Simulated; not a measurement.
# Bi4S7Hg, PBE: a self-consistent calculation at fixed positions

Program: an electronic-structure code (development build), plane waves with its own PAW datasets. The cell is a crystal's, with a point defect. It was generated, and needn't be a real material.

## Input

Lengths are in Å, energies in eV and positions fractional. Keys for the starting density, mixing and convergence are left out.

```yaml
crystal:
  lattice:
    - [0.094002, 4.00663, 0.046656]
    - [6.520301, -1.850402, -0.017125]
    - [3.053199, -0.063108, -11.735888]
  atoms:
    - { symbol: Bi, position: [0.075652, 0.250726, 0.060513] }
    - { symbol: S, position: [0.854904, 0.732621, 0.943341] }
    - { symbol: Bi, position: [0.298763, 0.597416, 0.37326] }
    - { symbol: Bi, position: [0.678301, 0.393063, 0.662978] }
    - { symbol: Hg, position: [0.00135, 0.996242, 0.502834] }
    - { symbol: S, position: [0.976739, 0.925452, 0.30406] }
    - { symbol: S, position: [0.003394, 0.030767, 0.71669] }
    - { symbol: S, position: [0.290324, 0.522105, 0.846012] }
    - { symbol: Bi, position: [0.676302, 0.467618, 0.14975] }
    - { symbol: S, position: [0.404316, 0.740502, 0.540002] }
    - { symbol: S, position: [0.691703, 0.305546, 0.436443] }
    - { symbol: S, position: [0.46861, 0.022059, 0.004777] }
kpoints:
  mp_grid: { grid: [5, 3, 2], shift: [0.0, 0.5, 0.5] }
magnetization:
  spin_polarized: true
scf:
  occupations: { method: fermi_dirac }
hamiltonian:
  pseudopotentials: { kind: paw }
  xc: pbe
total_charge: -1
basis:
  ecutwfc: 420
```

## Result

- Free energy: -69703.4923 eV per cell, -5808.6244 eV per atom (its zero depends on the PAW datasets)
- Energy extrapolated to zero smearing: -69703.4158 eV per cell
- Valence electrons: 123
- k-points at the start of the run: 15
- Spin: collinear, with every site's spin moment under 0.01 μB

Electrons near each atom are the smooth valence density's integral over a sphere (radii in Å: Bi 1.40, S 1.32, Hg 1.40). The spheres may overlap, only waves up to 11 Å⁻¹ are summed, and the values aren't ionic charges.

| Atom | Electrons |
|---|---|
| Bi 1 | 12.88 |
| S 2 | 4.99 |
| Bi 3 | 12.81 |
| Bi 4 | 12.55 |
| Hg 5 | 18.64 |
| S 6 | 5.24 |
| S 7 | 5.08 |
| S 8 | 5.07 |
| Bi 9 | 12.95 |
| S 10 | 5.44 |
| S 11 | 5.32 |
| S 12 | 5.14 |

Long-wave Fourier components of the smooth valence density, as its integral over the cell times exp(-iG·r), in electrons:

| h k l | d, Å | Re | Im |
|---|---|---|---|
| 0 0 1 | 11.736 | -14.5 | -8.52 |
| 0 1 0 | 6.351 | -7.88 | -8.77 |
| 0 1 1 | 6.286 | -8.94 | -5.24 |
| 0 0 2 | 5.868 | 22.7 | -9.75 |
| 0 1 -1 | 5.077 | -13.9 | -16.0 |
| 0 1 2 | 4.979 | -1.46 | 2.33 |
| 0 0 3 | 3.912 | -0.06 | -15.7 |
| 1 0 0 | 3.875 | 12.5 | 4.02 |
| 0 1 -2 | 3.854 | 38.6 | -4.76 |
| 0 1 3 | 3.783 | -22.0 | 2.91 |
| 1 -1 0 | 3.763 | 18.2 | -1.34 |
| 1 0 1 | 3.740 | -9.18 | 0.80 |
| 1 -1 -1 | 3.688 | -9.03 | 0.36 |
| 1 0 -1 | 3.621 | -0.73 | 2.49 |

This state isn't known to be the ground state.
